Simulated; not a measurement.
# MnSi2, PBEsol: a self-consistent calculation at fixed positions

Program: an electronic-structure code (development build), plane waves with its own PAW datasets. The cell is a known structure type with other elements put in, then strained and with its atoms displaced. It was generated, and needn't be a real material.

## Input

Lengths are in Å, energies in eV and positions fractional. Keys for the starting density, mixing and convergence are left out.

```yaml
crystal:
  lattice:
    - [3.596892, 0.031038, 0.01219]
    - [-1.771566, 3.053697, -0.019071]
    - [0.012324, -0.015148, 3.669268]
  atoms:
    - { symbol: Mn, position: [0.984981, 0.99123, 0.964178] }
    - { symbol: Si, position: [0.362553, 0.658274, 0.533032] }
    - { symbol: Si, position: [0.652144, 0.341585, 0.508269] }
kpoints:
  mp_grid: { grid: [6, 6, 5], shift: [0.0, 0.5, 0.0] }
magnetization:
  spin_polarized: false
scf:
  occupations: { method: fermi_dirac }
  lower_state_search: "off"
hamiltonian:
  pseudopotentials: { kind: paw }
  xc: pbesol
basis:
  ecutwfc: 420
```

## Result

- Free energy: -5107.5876 eV per cell, -1702.5292 eV per atom (its zero depends on the PAW datasets)
- Energy extrapolated to zero smearing: -5107.4915 eV per cell
- Valence electrons: 23
- k-points at the start of the run: 90
- Spin: not polarised

Electrons near each atom are the smooth valence density's integral over a sphere (radii in Å: Mn 1.40, Si 1.40). The spheres may overlap, only waves up to 11 Å⁻¹ are summed, and the values aren't ionic charges.

| Atom | Electrons |
|---|---|
| Mn 1 | 14.46 |
| Si 2 | 4.39 |
| Si 3 | 4.36 |

Long-wave Fourier components of the smooth valence density, as its integral over the cell times exp(-iG·r), in electrons:

| h k l | d, Å | Re | Im |
|---|---|---|---|
| 0 0 1 | 3.669 | 7.83 | 3.11 |
| 1 0 0 | 3.127 | 9.06 | 1.10 |
| 1 -1 0 | 3.080 | 9.89 | 0.47 |
| 0 1 0 | 3.069 | 9.25 | 0.60 |
| 1 0 1 | 2.382 | 8.97 | 2.70 |
| 1 0 -1 | 2.378 | 9.27 | -1.13 |
| 1 -1 1 | 2.371 | 8.61 | 2.32 |
| 0 1 -1 | 2.364 | 9.15 | -1.45 |
| 1 -1 -1 | 2.347 | 8.80 | -1.63 |
| 0 1 1 | 2.344 | 8.74 | 2.39 |
| 0 0 2 | 1.835 | 6.13 | 2.96 |
| 2 -1 0 | 1.798 | 6.30 | 0.93 |
| 1 1 0 | 1.792 | 6.32 | 1.01 |
| 1 -2 0 | 1.765 | 6.13 | -0.08 |

This state isn't known to be the ground state.
